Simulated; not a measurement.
# Ta2O5, BLYP: a self-consistent calculation at fixed positions

Program: an electronic-structure code (development build), plane waves with its own PAW datasets. The cell is strained, with displaced atoms. It was generated, and needn't be a real material.

## Input

Lengths are in Å, energies in eV and positions fractional. Keys for the starting density, mixing and convergence are left out.

```yaml
crystal:
  lattice:
    - [2.59172817, 2.33299088, -0.00679128]
    - [2.57577032, -2.31524643, 0.00043584]
    - [1.81479445, 0.01476055, -5.49486131]
  atoms:
    - { symbol: Ta, position: [0.19713406, 0.21718754, 0.72863022] }
    - { symbol: Ta, position: [0.77536159, 0.78482635, 0.27216587] }
    - { symbol: O, position: [0.35465135, 0.02817544, 0.05417306] }
    - { symbol: O, position: [0.98591521, 0.64208054, 0.91413879] }
    - { symbol: O, position: [0.77022732, 0.40412606, 0.6748685] }
    - { symbol: O, position: [0.60257411, 0.2019494, 0.32421756] }
    - { symbol: O, position: [0.18964211, 0.78034066, 0.49916687] }
kpoints:
  mp_grid: { grid: [5, 5, 4], shift: [0.5, 0.5, 0.0] }
magnetization:
  spin_polarized: false
scf:
  occupations: { method: fermi_dirac }
  lower_state_search: "off"
hamiltonian:
  pseudopotentials: { kind: paw }
  xc: blyp
basis:
  ecutwfc: 420
```

## Result

- Free energy: -22757.2885 eV per cell, -3251.0412 eV per atom (its zero depends on the PAW datasets)
- Energy extrapolated to zero smearing: -22757.2871 eV per cell
- Valence electrons: 56
- k-points at the start of the run: 51
- Spin: not polarised

Electrons near each atom are the smooth valence density's integral over a sphere (radii in Å: Ta 1.40, O 0.95). The spheres may overlap, only waves up to 11 Å⁻¹ are summed, and the values aren't ionic charges.

| Atom | Electrons |
|---|---|
| Ta 1 | 12.57 |
| Ta 2 | 12.56 |
| O 3 | 5.80 |
| O 4 | 5.83 |
| O 5 | 6.14 |
| O 6 | 6.23 |
| O 7 | 5.90 |

Long-wave Fourier components of the smooth valence density, as its integral over the cell times exp(-iG·r), in electrons:

| h k l | d, Å | Re | Im |
|---|---|---|---|
| 0 0 1 | 5.493 | -3.17 | 0.99 |
| 1 0 0 | 3.383 | 3.94 | 0.04 |
| 0 1 0 | 3.365 | 3.16 | 0.35 |
| 1 0 1 | 3.212 | 10.6 | 6.11 |
| 0 1 1 | 3.188 | 11.2 | -6.90 |
| 0 0 2 | 2.746 | -6.61 | 1.17 |
| 1 0 -1 | 2.634 | -7.43 | -9.35 |
| 0 1 -1 | 2.630 | -5.96 | 7.81 |
| 1 1 1 | 2.559 | -0.62 | -0.46 |
| 1 1 0 | 2.452 | -7.52 | 0.41 |
| 1 0 2 | 2.406 | -2.92 | -7.97 |
| 0 1 2 | 2.393 | -2.95 | 7.31 |
| 1 -1 0 | 2.324 | -3.22 | -12.4 |
| 1 1 2 | 2.207 | -3.98 | -0.49 |

This state isn't known to be the ground state.
